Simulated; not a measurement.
# Cr2F8Sr2, PBE: a self-consistent calculation at fixed positions

Program: an electronic-structure code (development build), plane waves with its own PAW datasets. The cell is strained, with displaced atoms. It was generated, and needn't be a real material.

## Input

Lengths are in Å, energies in eV and positions fractional. Keys for the starting density, mixing and convergence are left out.

```yaml
crystal:
  lattice:
    - [0.020403, 5.782875, 0.01243]
    - [5.790001, 0.020403, 0.032598]
    - [2.873828, 2.889676, -5.48564]
  atoms:
    - { symbol: Cr, position: [0.492505, 0.008097, 0.000592] }
    - { symbol: Cr, position: [0.003284, 0.50237, 0.994659] }
    - { symbol: F, position: [0.806356, 0.306989, 0.749063] }
    - { symbol: F, position: [0.293965, 0.443709, 0.751023] }
    - { symbol: F, position: [0.442006, 0.948403, 0.756798] }
    - { symbol: F, position: [0.943347, 0.796057, 0.749124] }
    - { symbol: F, position: [0.693397, 0.554978, 0.24462] }
    - { symbol: F, position: [0.19078, 0.697348, 0.247417] }
    - { symbol: F, position: [0.056608, 0.1983, 0.244705] }
    - { symbol: F, position: [0.566219, 0.066137, 0.240241] }
    - { symbol: Sr, position: [0.251069, 0.250155, 0.498349] }
    - { symbol: Sr, position: [0.751843, 0.75403, 0.502955] }
kpoints:
  mp_grid: { grid: [4, 4, 3], shift: [0.0, 0.0, 0.0] }
magnetization:
  spin_polarized: true
scf:
  occupations: { method: fermi_dirac, width: 0.0938 }
hamiltonian:
  pseudopotentials: { kind: paw }
  xc: pbe
basis:
  ecutwfc: 420
```

## Result

- Free energy: -20325.7692 eV per cell, -1693.8141 eV per atom (its zero depends on the PAW datasets)
- Energy extrapolated to zero smearing: -20325.7691 eV per cell
- Valence electrons: 104
- k-points at the start of the run: 26
- Spin: collinear
- Total spin moment of the cell: about 0.0 μB

Electrons near each atom are the smooth valence density's integral over a sphere (radii in Å: Cr 1.40, F 0.96, Sr 1.40). The spheres may overlap, only waves up to 11 Å⁻¹ are summed, and the values aren't ionic charges. The spin moments are the program's own, from other spheres that don't overlap.

| Atom | Electrons | Spin moment, μB |
|---|---|---|
| Cr 1 | 13.26 | 3.02 |
| Cr 2 | 13.37 | -2.99 |
| F 3 | 6.71 | 0.00 |
| F 4 | 6.73 | -0.01 |
| F 5 | 6.73 | 0.00 |
| F 6 | 6.73 | 0.00 |
| F 7 | 6.71 | 0.00 |
| F 8 | 6.71 | 0.00 |
| F 9 | 6.72 | 0.00 |
| F 10 | 6.72 | 0.00 |
| Sr 11 | 8.02 | 0.00 |
| Sr 12 | 8.02 | 0.00 |

Long-wave Fourier components of the smooth valence density, as its integral over the cell times exp(-iG·r), in electrons:

| h k l | d, Å | Re | Im |
|---|---|---|---|
| 0 0 1 | 5.508 | 10.3 | 0.41 |
| 0 1 0 | 5.149 | -0.43 | -0.91 |
| 1 0 0 | 5.129 | 0.82 | -0.58 |
| 1 0 1 | 5.111 | -0.14 | -0.08 |
| 0 1 1 | 5.101 | -0.36 | -1.11 |
| 1 1 1 | 4.106 | -18.0 | -1.86 |
| 1 -1 0 | 4.077 | -18.9 | -1.35 |
| 1 1 0 | 3.309 | -30.7 | 1.15 |
| 1 -1 1 | 3.285 | -30.3 | -1.64 |
| 1 1 2 | 3.275 | -29.3 | -0.51 |
| 1 -1 -1 | 3.269 | -30.3 | -0.15 |
| 0 1 -1 | 3.117 | 0.72 | 0.05 |
| 1 0 -1 | 3.106 | -0.85 | -1.23 |
| 1 0 2 | 3.094 | 0.28 | -0.31 |

This state isn't known to be the ground state.
